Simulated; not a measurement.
# O12Ba4Co4, PBE +U: a self-consistent calculation at fixed positions

Program: an electronic-structure code (development build), plane waves with its own PAW datasets. The cell matches entry 4124649 of the Crystallography Open Database, at 1.010 times its volume per atom.

## Input

Lengths are in Å, energies in eV and positions fractional. Keys for the starting density, mixing and convergence are left out.

```yaml
crystal:
  lattice:
    - [5.60827795, 0.0, 0.0]
    - [-2.80413897, 4.85690916, 0.0]
    - [0.0, 0.0, 9.67152046]
  atoms:
    - { symbol: O, position: [0.83333, 0.66666, 0.125] }
    - { symbol: O, position: [0.83333, 0.66666, 0.625] }
    - { symbol: O, position: [0.16667, 0.83333, 0.375] }
    - { symbol: O, position: [0.16667, 0.83333, 0.875] }
    - { symbol: O, position: [0.33334, 0.16667, 0.125] }
    - { symbol: O, position: [0.33334, 0.16667, 0.625] }
    - { symbol: O, position: [0.16667, 0.33334, 0.375] }
    - { symbol: O, position: [0.16667, 0.33334, 0.875] }
    - { symbol: O, position: [0.83333, 0.16667, 0.125] }
    - { symbol: O, position: [0.83333, 0.16667, 0.625] }
    - { symbol: O, position: [0.66666, 0.83333, 0.375] }
    - { symbol: O, position: [0.66666, 0.83333, 0.875] }
    - { symbol: Ba, position: [0.3333, 0.6667, 0.125] }
    - { symbol: Ba, position: [0.3333, 0.6667, 0.625] }
    - { symbol: Ba, position: [0.6666, 0.3333, 0.375] }
    - { symbol: Ba, position: [0.6666, 0.3333, 0.875] }
    - { symbol: Co, position: [0.0, 0.0, 0.0] }
    - { symbol: Co, position: [0.0, 0.0, 0.5] }
    - { symbol: Co, position: [0.0, 0.0, 0.25] }
    - { symbol: Co, position: [0.0, 0.0, 0.75] }
kpoints:
  mp_grid: { grid: [4, 4, 2], shift: [0.0, 0.0, 0.5] }
magnetization:
  spin_polarized: true
scf:
  occupations: { method: fermi_dirac }
hamiltonian:
  pseudopotentials: { kind: paw }
  xc: pbe
  hubbard:
    projectors: all-electron-ortho-atomic
    sites: [{ species: Co, l: d, u_eff: 4.18 }]
basis:
  ecutwfc: 420
```

## Result

- Free energy: -51104.7241 eV per cell, -2555.2362 eV per atom (its zero depends on the PAW datasets)
- Energy extrapolated to zero smearing: -51104.6950 eV per cell
- Valence electrons: 180
- k-points at the start of the run: 16 (the crystal's symmetry wasn't imposed)
- Spin: collinear
- Total spin moment of the cell: about 4.0 μB

Electrons near each atom are the smooth valence density's integral over a sphere (radii in Å: O 0.95, Ba 1.40, Co 1.39). The spheres may overlap, only waves up to 11 Å⁻¹ are summed, and the values aren't ionic charges. The spin moments are the program's own, from other spheres that don't overlap.

| Atom | Electrons | Spin moment, μB |
|---|---|---|
| O 1 | 5.56 | -0.20 |
| O 2 | 5.56 | -0.20 |
| O 3 | 5.56 | -0.18 |
| O 4 | 5.56 | -0.18 |
| O 5 | 5.56 | -0.18 |
| O 6 | 5.56 | -0.18 |
| O 7 | 5.56 | -0.20 |
| O 8 | 5.56 | -0.20 |
| O 9 | 5.56 | -0.18 |
| O 10 | 5.56 | -0.18 |
| O 11 | 5.56 | -0.18 |
| O 12 | 5.56 | -0.18 |
| Ba 13 | 7.37 | 0.00 |
| Ba 14 | 7.37 | 0.00 |
| Ba 15 | 7.37 | 0.00 |
| Ba 16 | 7.37 | 0.00 |
| Co 17 | 17.13 | 1.53 |
| Co 18 | 17.13 | 1.53 |
| Co 19 | 17.13 | 1.53 |
| Co 20 | 17.13 | 1.53 |

Long-wave Fourier components of the smooth valence density, as its integral over the cell times exp(-iG·r), in electrons:

| h k l | d, Å | Re | Im |
|---|---|---|---|
| 1 0 0 | 4.857 | 57.1 | 0.00 |
| 1 -1 0 | 4.857 | 57.1 | 0.00 |
| 0 1 0 | 4.857 | 57.1 | 0.00 |
| 1 0 2 | 3.427 | 1.76 | 0.00 |
| 1 0 -2 | 3.427 | -1.76 | 0.00 |
| 1 -1 2 | 3.427 | -1.76 | 0.00 |
| 1 -1 -2 | 3.427 | 1.76 | 0.00 |
| 0 1 2 | 3.427 | -1.67 | 0.00 |
| 0 1 -2 | 3.427 | 1.67 | 0.00 |
| 2 -1 0 | 2.804 | 42.4 | 0.01 |
| 1 1 0 | 2.804 | 42.7 | 0.00 |
| 1 -2 0 | 2.804 | 42.7 | 0.00 |
| 2 0 0 | 2.429 | 17.3 | 0.00 |
| 2 -2 0 | 2.429 | 17.3 | 0.00 |

This state isn't known to be the ground state.
